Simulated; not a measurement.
# Ni3Ta, r2SCAN: a self-consistent calculation at fixed positions

Program: an electronic-structure code (development build), plane waves with its own PAW datasets. The cell is a known structure type with other elements put in, at an estimated volume. It was generated, and needn't be a real material.

## Input

Lengths are in Å, energies in eV and positions fractional. Keys for the starting density, mixing and convergence are left out.

```yaml
crystal:
  lattice:
    - [3.721739, 0.0, 0.0]
    - [0.0, 3.721739, 0.0]
    - [0.0, 0.0, 3.721739]
  atoms:
    - { symbol: Ni, position: [0.0, 0.5, 0.5] }
    - { symbol: Ni, position: [0.5, 0.0, 0.5] }
    - { symbol: Ni, position: [0.5, 0.5, 0.0] }
    - { symbol: Ta, position: [0.0, 0.0, 0.0] }
kpoints:
  mp_grid: { grid: [5, 5, 5], shift: [0.5, 0.5, 0.5] }
magnetization:
  spin_polarized: false
scf:
  occupations: { method: gaussian, width: 0.1505 }
  lower_state_search: "off"
hamiltonian:
  pseudopotentials: { kind: paw }
  xc: r2scan
basis:
  ecutwfc: 500
```

## Result

- Free energy: -27480.7484 eV per cell, -6870.1871 eV per atom (its zero depends on the PAW datasets)
- Energy extrapolated to zero smearing: -27480.7064 eV per cell
- Valence electrons: 67
- k-points at the start of the run: 10
- Spin: not polarised

Electrons near each atom are the smooth valence density's integral over a sphere (radii in Å: Ni 1.38, Ta 1.40). The spheres may overlap, only waves up to 11 Å⁻¹ are summed, and the values aren't ionic charges.

| Atom | Electrons |
|---|---|
| Ni 1 | 17.90 |
| Ni 2 | 17.90 |
| Ni 3 | 17.90 |
| Ta 4 | 11.17 |

Long-wave Fourier components of the smooth valence density, as the integral over the cell of the density times exp(-iG·r), in electrons:

| h k l | d, Å | Re | Im |
|---|---|---|---|
| 0 0 1 | 3.722 | -6.81 | 0.00 |
| 0 1 0 | 3.722 | -6.81 | 0.00 |
| 1 0 0 | 3.722 | -6.81 | 0.00 |
| 0 1 1 | 2.632 | -7.24 | 0.00 |
| 0 1 -1 | 2.632 | -7.24 | 0.00 |
| 1 0 1 | 2.632 | -7.24 | 0.00 |
| 1 0 -1 | 2.632 | -7.24 | 0.00 |
| 1 1 0 | 2.632 | -7.24 | 0.00 |
| 1 -1 0 | 2.632 | -7.24 | 0.00 |
| 1 1 1 | 2.149 | 37.1 | 0.00 |
| 1 1 -1 | 2.149 | 37.1 | 0.00 |
| 1 -1 1 | 2.149 | 37.1 | 0.00 |
| 1 -1 -1 | 2.149 | 37.1 | 0.00 |
| 0 0 2 | 1.861 | 32.4 | 0.00 |

This state isn't known to be the ground state. Spin polarisation was switched off, and a magnetic state may lie much lower.
